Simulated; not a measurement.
# NGeCa3, r2SCAN: a self-consistent calculation at fixed positions

Program: an electronic-structure code (development build), plane waves with its own PAW datasets. The cell is strained, with displaced atoms. It was generated, and needn't be a real material.

## Input

Lengths are in Å, energies in eV and positions fractional. Keys for the starting density, mixing and convergence are left out.

```yaml
crystal:
  lattice:
    - [4.690763, 0.032391, 0.024014]
    - [0.032391, 4.651351, 0.034501]
    - [0.024014, 0.034501, 4.774296]
  atoms:
    - { symbol: "N", position: [0.513913, 0.504324, 0.496467] }
    - { symbol: Ge, position: [0.005637, 0.014618, 0.993025] }
    - { symbol: Ca, position: [0.009587, 0.497677, 0.512903] }
    - { symbol: Ca, position: [0.504299, 0.006374, 0.510286] }
    - { symbol: Ca, position: [0.480731, 0.507796, 0.98725] }
kpoints:
  mp_grid: { grid: [4, 4, 4], shift: [0.0, 0.0, 0.0] }
magnetization:
  spin_polarized: false
scf:
  occupations: { method: fermi_dirac }
  lower_state_search: "off"
hamiltonian:
  pseudopotentials: { kind: paw }
  xc: r2scan
basis:
  ecutwfc: 500
```

## Result

- Free energy: -10156.9753 eV per cell, -2031.3951 eV per atom (its zero depends on the PAW datasets)
- Energy extrapolated to zero smearing: -10156.9345 eV per cell
- Valence electrons: 49
- k-points at the start of the run: 36
- Spin: not polarised

Electrons near each atom are the smooth valence density's integral over a sphere (radii in Å: N 1.02, Ge 1.40, Ca 1.40). The spheres may overlap, only waves up to 11 Å⁻¹ are summed, and the values aren't ionic charges.

| Atom | Electrons |
|---|---|
| N 1 | 4.87 |
| Ge 2 | 12.85 |
| Ca 3 | 8.59 |
| Ca 4 | 8.60 |
| Ca 5 | 8.56 |

Long-wave Fourier components of the smooth valence density, as its integral over the cell times exp(-iG·r), in electrons:

| h k l | d, Å | Re | Im |
|---|---|---|---|
| 0 0 1 | 4.774 | -0.20 | 2.13 |
| 1 0 0 | 4.690 | -0.13 | -1.17 |
| 0 1 0 | 4.651 | -0.22 | -1.01 |
| 1 0 1 | 3.362 | 8.34 | -1.09 |
| 0 1 1 | 3.356 | 8.19 | -0.47 |
| 1 0 -1 | 3.329 | 8.09 | -1.40 |
| 1 1 0 | 3.325 | 8.02 | -0.64 |
| 0 1 -1 | 3.307 | 8.03 | -0.38 |
| 1 -1 0 | 3.280 | 7.97 | 1.72 |
| 1 1 1 | 2.751 | 21.3 | -1.01 |
| 1 -1 -1 | 2.708 | 21.2 | 1.26 |
| 1 1 -1 | 2.707 | 21.1 | -0.98 |
| 1 -1 1 | 2.699 | 20.9 | 1.24 |
| 0 0 2 | 2.387 | 24.5 | 0.23 |

This state isn't known to be the ground state.
